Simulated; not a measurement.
# SnLi2Au, PBE: a self-consistent calculation at fixed positions

Program: an electronic-structure code (development build), plane waves with its own PAW datasets. The cell is a known structure type with other elements put in, at an estimated volume. It was generated, and needn't be a real material.

## Input

Lengths are in Å, energies in eV and positions fractional. Keys for the starting density, mixing and convergence are left out.

```yaml
crystal:
  lattice:
    - [0.0, 3.27339, 3.27339]
    - [3.27339, 0.0, 3.27339]
    - [3.27339, 3.27339, 0.0]
  atoms:
    - { symbol: Sn, position: [0.0, 0.0, 0.0] }
    - { symbol: Li, position: [0.25, 0.25, 0.25] }
    - { symbol: Au, position: [0.75, 0.75, 0.75] }
    - { symbol: Li, position: [0.5, 0.5, 0.5] }
kpoints:
  mp_grid: { grid: [5, 5, 5], shift: [0.0, 0.0, 0.0] }
magnetization:
  spin_polarized: false
scf:
  occupations: { method: cold, width: 0.0973 }
  lower_state_search: "off"
hamiltonian:
  pseudopotentials: { kind: paw }
  xc: pbe
basis:
  ecutwfc: 420
```

## Result

- Free energy: -19585.0930 eV per cell, -4896.2732 eV per atom (its zero depends on the PAW datasets)
- Energy extrapolated to zero smearing: -19585.0926 eV per cell
- Valence electrons: 39
- k-points at the start of the run: 10
- Spin: not polarised

Electrons near each atom are the smooth valence density's integral over a sphere (radii in Å: Sn 1.40, Li 1.40, Au 1.40). The spheres may overlap, only waves up to 11 Å⁻¹ are summed, and the values aren't ionic charges.

| Atom | Electrons |
|---|---|
| Sn 1 | 12.30 |
| Li 2 | 2.70 |
| Au 3 | 17.87 |
| Li 4 | 2.71 |

Long-wave Fourier components of the smooth valence density, as its integral over the cell times exp(-iG·r), in electrons:

| h k l | d, Å | Re | Im |
|---|---|---|---|
| 0 0 1 | 3.780 | 7.58 | 11.8 |
| 0 1 0 | 3.780 | 7.58 | 11.8 |
| 1 0 0 | 3.780 | 7.58 | 11.8 |
| 1 1 1 | 3.780 | 7.58 | -11.8 |
| 0 1 1 | 3.273 | -3.81 | 0.00 |
| 1 0 1 | 3.273 | -3.81 | 0.00 |
| 1 1 0 | 3.273 | -3.81 | 0.00 |
| 0 1 -1 | 2.315 | 18.2 | 0.00 |
| 1 0 -1 | 2.315 | 18.2 | 0.00 |
| 1 1 2 | 2.315 | 18.2 | 0.00 |
| 1 2 1 | 2.315 | 18.2 | 0.00 |
| 1 -1 0 | 2.315 | 18.2 | 0.00 |
| 2 1 1 | 2.315 | 18.2 | 0.00 |
| 0 1 2 | 1.974 | 3.63 | -5.35 |

This state isn't known to be the ground state.
